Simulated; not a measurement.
# Co3S2Sn, a composed functional: a self-consistent calculation at fixed positions

Program: an electronic-structure code (development build), plane waves with its own PAW datasets. The cell is a crystal's, with a point defect. It was generated, and needn't be a real material.

## Input

Lengths are in Å, energies in eV and positions fractional. Keys for the starting density, mixing and convergence are left out.

```yaml
crystal:
  lattice:
    - [2.724286, 4.73602, 0.001478]
    - [-2.729379, 4.73896, 0.004377]
    - [-0.00067, -3.155562, 4.458985]
  atoms:
    - { symbol: Co, position: [0.983144, 0.006555, 0.509291] }
    - { symbol: Co, position: [0.491399, 0.011875, 0.515675] }
    - { symbol: Co, position: [0.056214, 0.441951, 0.465124] }
    - { symbol: S, position: [0.371164, 0.254187, 0.933169] }
    - { symbol: S, position: [0.821191, 0.668288, 0.169109] }
    - { symbol: Sn, position: [0.471932, 0.500855, 0.503701] }
kpoints:
  mp_grid: { grid: [2, 2, 2], shift: [0, 0, 0] }
magnetization:
  spin_polarized: false
scf:
  occupations: { method: fermi_dirac }
hamiltonian:
  pseudopotentials: { kind: paw }
  xc:
    exchange: pbe
    correlation: pbe
    exx: { coeff: 0.218, omega: 0.256 }
total_charge: 2
basis:
  ecutwfc: 420
```

## Result

The hybrid ran on the mesh above. Its free energy and density were then corrected to a 4×4×4 mesh, by adding the change that a PBE run showed between the two meshes.

- Free energy: -23218.6727 eV per cell, -3869.7788 eV per atom (its zero depends on the PAW datasets)
- Valence electrons: 75
- k-points at the start of the run: 8
- Spin: not polarised

Electrons near each atom are the smooth valence density's integral over a sphere (radii in Å: Co 1.39, S 1.32, Sn 1.40). The spheres may overlap, only waves up to 11 Å⁻¹ are summed, and the values aren't ionic charges.

| Atom | Electrons |
|---|---|
| Co 1 | 16.53 |
| Co 2 | 16.35 |
| Co 3 | 16.75 |
| S 4 | 5.06 |
| S 5 | 5.42 |
| Sn 6 | 12.08 |

Long-wave Fourier components of the smooth valence density, as its integral over the cell times exp(-iG·r), in electrons:

| h k l | d, Å | Re | Im |
|---|---|---|---|
| 1 1 -1 | 4.464 | 0.96 | -5.63 |
| 0 0 1 | 4.461 | -48.0 | -2.49 |
| 0 1 0 | 4.461 | 2.94 | -7.38 |
| 1 0 0 | 4.455 | 2.37 | -5.51 |
| 1 1 0 | 3.869 | -10.4 | 5.19 |
| 1 0 -1 | 3.860 | -7.55 | 11.0 |
| 0 1 -1 | 3.859 | -9.41 | -1.62 |
| 1 2 -1 | 2.734 | -0.57 | -0.50 |
| 0 1 1 | 2.733 | -4.17 | 9.54 |
| 2 1 -1 | 2.732 | -3.17 | -10.6 |
| 1 1 -2 | 2.731 | -2.09 | 7.05 |
| 1 0 1 | 2.730 | -2.98 | -0.33 |
| 1 -1 0 | 2.727 | 1.06 | 6.15 |
| 2 2 -1 | 2.333 | -37.8 | -2.66 |

This state isn't known to be the ground state.
